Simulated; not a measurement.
# Au5Fe, a composed functional: a self-consistent calculation at fixed positions

Program: an electronic-structure code (development build), plane waves with its own PAW datasets. The cell is a known structure type with other elements put in, at an estimated volume. It was generated, and needn't be a real material.

## Input

Lengths are in Å, energies in eV and positions fractional. Keys for the starting density, mixing and convergence are left out.

```yaml
crystal:
  lattice:
    - [5.305523, 0.0, 0.0]
    - [-2.652761, 4.594718, 0.0]
    - [0.0, 0.0, 4.290032]
  atoms:
    - { symbol: Au, position: [0.5, 0.0, 0.5] }
    - { symbol: Au, position: [0.5, 0.5, 0.5] }
    - { symbol: Au, position: [0.0, 0.5, 0.5] }
    - { symbol: Au, position: [0.3333, 0.6667, 0.0] }
    - { symbol: Au, position: [0.6666, 0.3333, 0.0] }
    - { symbol: Fe, position: [0.0, 0.0, 0.0] }
kpoints:
  mp_grid: { grid: [2, 2, 3], shift: [0, 0, 0] }
magnetization:
  spin_polarized: false
scf:
  occupations: { method: fermi_dirac }
hamiltonian:
  pseudopotentials: { kind: paw }
  xc: { exchange: pbe, correlation: pbe, exx: { coeff: 0.111 } }
basis:
  ecutwfc: 420
```

## Result

The hybrid ran on the mesh above. Its free energy and density were then corrected to a 4×4×4 mesh, by adding the change that a PBE run showed between the two meshes.

- Free energy: -70220.3450 eV per cell, -11703.3908 eV per atom (its zero depends on the PAW datasets)
- Valence electrons: 111
- k-points at the start of the run: 6
- Spin: not polarised

Electrons near each atom are the smooth valence density's integral over a sphere (radii in Å: Au 1.40, Fe 1.40). The spheres may overlap, only waves up to 11 Å⁻¹ are summed, and the values aren't ionic charges.

| Atom | Electrons |
|---|---|
| Au 1 | 18.20 |
| Au 2 | 18.20 |
| Au 3 | 18.20 |
| Au 4 | 18.13 |
| Au 5 | 18.13 |
| Fe 6 | 14.92 |

Long-wave Fourier components of the smooth valence density, as its integral over the cell times exp(-iG·r), in electrons:

| h k l | d, Å | Re | Im |
|---|---|---|---|
| 0 1 0 | 4.595 | -16.9 | 0.00 |
| 1 0 0 | 4.595 | -16.9 | 0.00 |
| 1 -1 0 | 4.595 | -16.9 | 0.00 |
| 0 0 1 | 4.290 | -1.44 | 0.00 |
| 0 1 1 | 3.136 | 11.7 | 0.00 |
| 0 1 -1 | 3.136 | 11.7 | 0.00 |
| 1 0 1 | 3.136 | 11.7 | 0.00 |
| 1 0 -1 | 3.136 | 11.7 | 0.00 |
| 1 -1 1 | 3.136 | 11.7 | 0.00 |
| 1 -1 -1 | 3.136 | 11.7 | 0.00 |
| 1 1 0 | 2.653 | 20.9 | 0.01 |
| 1 -2 0 | 2.653 | 20.9 | 0.01 |
| 2 -1 0 | 2.653 | 20.9 | 0.01 |
| 0 2 0 | 2.297 | 26.9 | 0.00 |

This state isn't known to be the ground state.
